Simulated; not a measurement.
# Hg2Y, PBEsol: a self-consistent calculation at fixed positions

Program: an electronic-structure code (development build), plane waves with its own PAW datasets. The cell is a known structure type with other elements put in, at an estimated volume. It was generated, and needn't be a real material.

## Input

Lengths are in Å, energies in eV and positions fractional. Keys for the starting density, mixing and convergence are left out.

```yaml
crystal:
  lattice:
    - [2.430821, 4.210304, 0.0]
    - [-2.430821, 4.210304, 0.0]
    - [0.0, 0.0, 3.49348]
  atoms:
    - { symbol: Hg, position: [0.3333, 0.3334, 0.5] }
    - { symbol: Hg, position: [0.6666, 0.6667, 0.5] }
    - { symbol: "Y", position: [0.0, 0.0, 0.0] }
kpoints:
  mp_grid: { grid: [4, 4, 5], shift: [0.0, 0.0, 0.0] }
magnetization:
  spin_polarized: false
scf:
  occupations: { method: fermi_dirac }
  lower_state_search: "off"
hamiltonian:
  pseudopotentials: { kind: paw }
  xc: pbesol
basis:
  ecutwfc: 420
```

## Result

- Free energy: -31132.7282 eV per cell, -10377.5761 eV per atom (its zero depends on the PAW datasets)
- Energy extrapolated to zero smearing: -31132.6945 eV per cell
- Valence electrons: 51
- k-points at the start of the run: 21
- Spin: not polarised

Electrons near each atom are the smooth valence density's integral over a sphere (radii in Å: Hg 1.40, Y 1.40). The spheres may overlap, only waves up to 11 Å⁻¹ are summed, and the values aren't ionic charges.

| Atom | Electrons |
|---|---|
| Hg 1 | 18.70 |
| Hg 2 | 18.70 |
| Y 3 | 8.77 |

Long-wave Fourier components of the smooth valence density, as its integral over the cell times exp(-iG·r), in electrons:

| h k l | d, Å | Re | Im |
|---|---|---|---|
| 0 1 0 | 4.210 | -8.41 | 0.00 |
| 1 0 0 | 4.210 | -8.41 | 0.00 |
| 1 1 0 | 4.210 | -8.40 | 0.00 |
| 0 0 1 | 3.494 | -21.9 | 0.00 |
| 0 1 1 | 2.688 | 15.8 | 0.00 |
| 0 1 -1 | 2.688 | 15.8 | 0.00 |
| 1 0 1 | 2.688 | 15.8 | 0.00 |
| 1 0 -1 | 2.688 | 15.8 | 0.00 |
| 1 1 1 | 2.688 | 15.8 | 0.00 |
| 1 1 -1 | 2.688 | 15.8 | 0.00 |
| 1 -1 0 | 2.431 | 24.1 | 0.01 |
| 1 2 0 | 2.431 | 24.1 | -0.01 |
| 2 1 0 | 2.431 | 24.1 | 0.01 |
| 0 2 0 | 2.105 | -5.16 | 0.01 |

This state isn't known to be the ground state.
